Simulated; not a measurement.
# MnPd2Ge, a composed functional: a self-consistent calculation at fixed positions

Program: an electronic-structure code (development build), plane waves with its own PAW datasets. The cell is a known structure type with other elements put in, then strained and with its atoms displaced. It was generated, and needn't be a real material.

## Input

Lengths are in Å, energies in eV and positions fractional. Keys for the starting density, mixing and convergence are left out.

```yaml
crystal:
  lattice:
    - [0.035433, 2.97765, 3.135235]
    - [3.100159, 0.031447, 3.139221]
    - [3.096525, 2.978002, 0.035081]
  atoms:
    - { symbol: Mn, position: [0.081779, 0.904909, 0.037914] }
    - { symbol: Pd, position: [0.204021, 0.298366, 0.156854] }
    - { symbol: Pd, position: [0.820093, 0.714613, 0.716195] }
    - { symbol: Ge, position: [0.506774, 0.517269, 0.481913] }
kpoints:
  mp_grid: { grid: [3, 3, 3], shift: [0, 0, 0] }
magnetization:
  spin_polarized: false
scf:
  occupations: { method: cold, width: 0.0941 }
hamiltonian:
  pseudopotentials: { kind: paw }
  xc:
    exchange: hjs_pbesol
    correlation: pbesol
    exx: { coeff: 0.194, omega: 0.176 }
basis:
  ecutwfc: 420
```

## Result

The hybrid ran on the mesh above. Its free energy and density were then corrected to a 5×5×5 mesh, by adding the change that a PBEsol run showed between the two meshes.

- Free energy: -21980.1404 eV per cell, -5495.0351 eV per atom (its zero depends on the PAW datasets)
- Valence electrons: 65
- k-points at the start of the run: 14
- Spin: not polarised

Electrons near each atom are the smooth valence density's integral over a sphere (radii in Å: Mn 1.40, Pd 1.40, Ge 1.40). The spheres may overlap, only waves up to 11 Å⁻¹ are summed, and the values aren't ionic charges.

| Atom | Electrons |
|---|---|
| Mn 1 | 14.86 |
| Pd 2 | 17.78 |
| Pd 3 | 17.66 |
| Ge 4 | 13.25 |

Long-wave Fourier components of the smooth valence density, as the integral over the cell of the density times exp(-iG·r), in electrons:

| h k l | d, Å | Re | Im |
|---|---|---|---|
| 1 1 1 | 3.563 | -6.40 | -3.49 |
| 0 1 0 | 3.514 | -7.82 | 7.85 |
| 0 0 1 | 3.510 | 5.10 | -2.00 |
| 1 0 0 | 3.509 | 8.70 | -5.85 |
| 1 1 0 | 3.119 | -3.37 | 2.21 |
| 0 1 1 | 3.080 | -2.53 | -4.56 |
| 1 0 1 | 2.962 | -1.59 | -12.7 |
| 1 2 1 | 2.206 | 31.6 | 6.43 |
| 1 0 -1 | 2.178 | 30.0 | -10.9 |
| 2 1 1 | 2.159 | 26.8 | -2.93 |
| 1 1 2 | 2.146 | 26.3 | 6.65 |
| 0 1 -1 | 2.137 | 26.0 | -1.97 |
| 1 -1 0 | 2.124 | 24.1 | -7.06 |
| 2 2 1 | 1.883 | 5.21 | 1.61 |

This state isn't known to be the ground state. Spin polarisation was switched off, and a magnetic state may lie much lower.
